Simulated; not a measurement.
# Ba2Al2Ge2H2, r2SCAN: a self-consistent calculation at fixed positions

Program: an electronic-structure code (development build), plane waves with its own PAW datasets. The cell is a known structure type with other elements put in, at an estimated volume, with no exact symmetry. It was generated, and needn't be a real material.

## Input

Lengths are in Å, energies in eV and positions fractional. Keys for the starting density, mixing and convergence are left out.

```yaml
crystal:
  lattice:
    - [2.13355578, 3.69619013, -5.04074656]
    - [-2.25799495, 3.94068111, 0.12454322]
    - [2.04066458, 3.98785103, 5.21245567]
  atoms:
    - { symbol: Ba, position: [0.006864, 0.991273, 0.996866] }
    - { symbol: Ba, position: [0.512523, 0.971218, 0.519015] }
    - { symbol: Al, position: [0.064726, 0.6748, 0.601715] }
    - { symbol: Al, position: [0.57512, 0.667994, 0.109378] }
    - { symbol: Ge, position: [0.430899, 0.371532, 0.881852] }
    - { symbol: Ge, position: [0.944922, 0.315897, 0.398047] }
    - { symbol: H, position: [0.391716, 0.658735, 0.271926] }
    - { symbol: H, position: [0.894173, 0.652497, 0.772214] }
kpoints:
  mp_grid: { grid: [3, 5, 3], shift: [0.0, 0.0, 0.5] }
magnetization:
  spin_polarized: false
scf:
  occupations: { method: fermi_dirac, width: 0.0128 }
  lower_state_search: "off"
hamiltonian:
  pseudopotentials: { kind: paw }
  xc: r2scan
basis:
  ecutwfc: 500
```

## Result

- Free energy: -21652.1055 eV per cell, -2706.5132 eV per atom (its zero depends on the PAW datasets)
- Energy extrapolated to zero smearing: -21652.1055 eV per cell
- Valence electrons: 56
- k-points at the start of the run: 23
- Spin: not polarised

Electrons near each atom are the smooth valence density's integral over a sphere (radii in Å: Ba 1.40, Al 1.40, Ge 1.40, H 0.66). The spheres may overlap, only waves up to 11 Å⁻¹ are summed, and the values aren't ionic charges.

| Atom | Electrons |
|---|---|
| Ba 1 | 7.38 |
| Ba 2 | 7.41 |
| Al 3 | 2.16 |
| Al 4 | 2.07 |
| Ge 5 | 13.04 |
| Ge 6 | 13.05 |
| H 7 | 0.69 |
| H 8 | 0.70 |

Long-wave Fourier components of the smooth valence density, as its integral over the cell times exp(-iG·r), in electrons:

| h k l | d, Å | Re | Im |
|---|---|---|---|
| 0 0 1 | 6.056 | -0.83 | 1.94 |
| 1 0 0 | 5.985 | 0.48 | -0.68 |
| 1 0 -1 | 5.120 | -12.1 | 5.07 |
| 0 1 1 | 4.237 | -2.83 | -0.25 |
| 1 1 0 | 4.063 | 2.90 | -1.08 |
| 1 1 1 | 3.884 | -2.50 | 16.4 |
| 0 1 0 | 3.863 | -4.34 | -13.8 |
| 1 0 1 | 3.721 | -2.60 | -17.1 |
| 0 1 2 | 3.179 | 23.4 | -14.6 |
| 1 -1 -1 | 3.147 | 11.7 | -19.1 |
| 1 0 -2 | 3.117 | 1.00 | -0.25 |
| 2 0 -1 | 3.088 | -0.11 | 0.40 |
| 0 0 2 | 3.028 | 9.16 | 17.9 |
| 1 1 -1 | 3.024 | 22.7 | 13.5 |

This state isn't known to be the ground state.
